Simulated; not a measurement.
# LiCoO2, RPBE: a self-consistent calculation at fixed positions

Program: an electronic-structure code (development build), plane waves with its own PAW datasets. The cell matches entry 4505482 of the Crystallography Open Database, at 0.970 times its volume per atom.

## Input

Lengths are in Å, energies in eV and positions fractional. Keys for the starting density, mixing and convergence are left out.

```yaml
crystal:
  lattice:
    - [1.393325, 2.413308, 0.0]
    - [-1.393325, 2.413308, 0.0]
    - [0.0, -1.608872, 4.636697]
  atoms:
    - { symbol: Li, position: [0.0, 0.0, 0.0] }
    - { symbol: Co, position: [0.5, 0.5, 0.5] }
    - { symbol: O, position: [0.2397, 0.2397, 0.7191] }
    - { symbol: O, position: [0.7603, 0.7603, 0.2809] }
kpoints:
  mp_grid: { grid: [7, 7, 4], shift: [0.0, 0.0, 0.0] }
magnetization:
  spin_polarized: false
scf:
  occupations: { method: fermi_dirac }
  lower_state_search: "off"
hamiltonian:
  pseudopotentials: { kind: paw }
  xc: rpbe
basis:
  ecutwfc: 420
```

## Result

- Free energy: -6475.5671 eV per cell, -1618.8918 eV per atom (its zero depends on the PAW datasets)
- Energy extrapolated to zero smearing: -6475.5666 eV per cell
- Valence electrons: 32
- k-points at the start of the run: 60
- Spin: not polarised

Electrons near each atom are the smooth valence density's integral over a sphere (radii in Å: Li 1.40, Co 1.39, O 0.95). The spheres may overlap, only waves up to 11 Å⁻¹ are summed, and the values aren't ionic charges.

| Atom | Electrons |
|---|---|
| Li 1 | 3.55 |
| Co 2 | 18.10 |
| O 3 | 5.77 |
| O 4 | 5.77 |

Long-wave Fourier components of the smooth valence density, as its integral over the cell times exp(-iG·r), in electrons:

| h k l | d, Å | Re | Im |
|---|---|---|---|
| 0 0 1 | 4.637 | -14.4 | 0.00 |
| 0 1 0 | 2.378 | -8.82 | 0.00 |
| 1 0 0 | 2.378 | -8.82 | 0.00 |
| 1 1 -1 | 2.378 | -8.82 | 0.00 |
| 0 0 2 | 2.318 | 5.66 | 0.00 |
| 0 1 -1 | 2.280 | 5.17 | 0.00 |
| 1 0 -1 | 2.280 | 5.17 | 0.00 |
| 1 1 0 | 2.280 | 5.17 | 0.00 |
| 0 1 1 | 1.983 | 16.8 | 0.00 |
| 1 0 1 | 1.983 | 16.8 | 0.00 |
| 1 1 -2 | 1.983 | 16.8 | 0.00 |
| 0 1 -2 | 1.823 | -5.77 | 0.00 |
| 1 0 -2 | 1.823 | -5.77 | 0.00 |
| 1 1 1 | 1.823 | -5.77 | 0.00 |

This state isn't known to be the ground state.
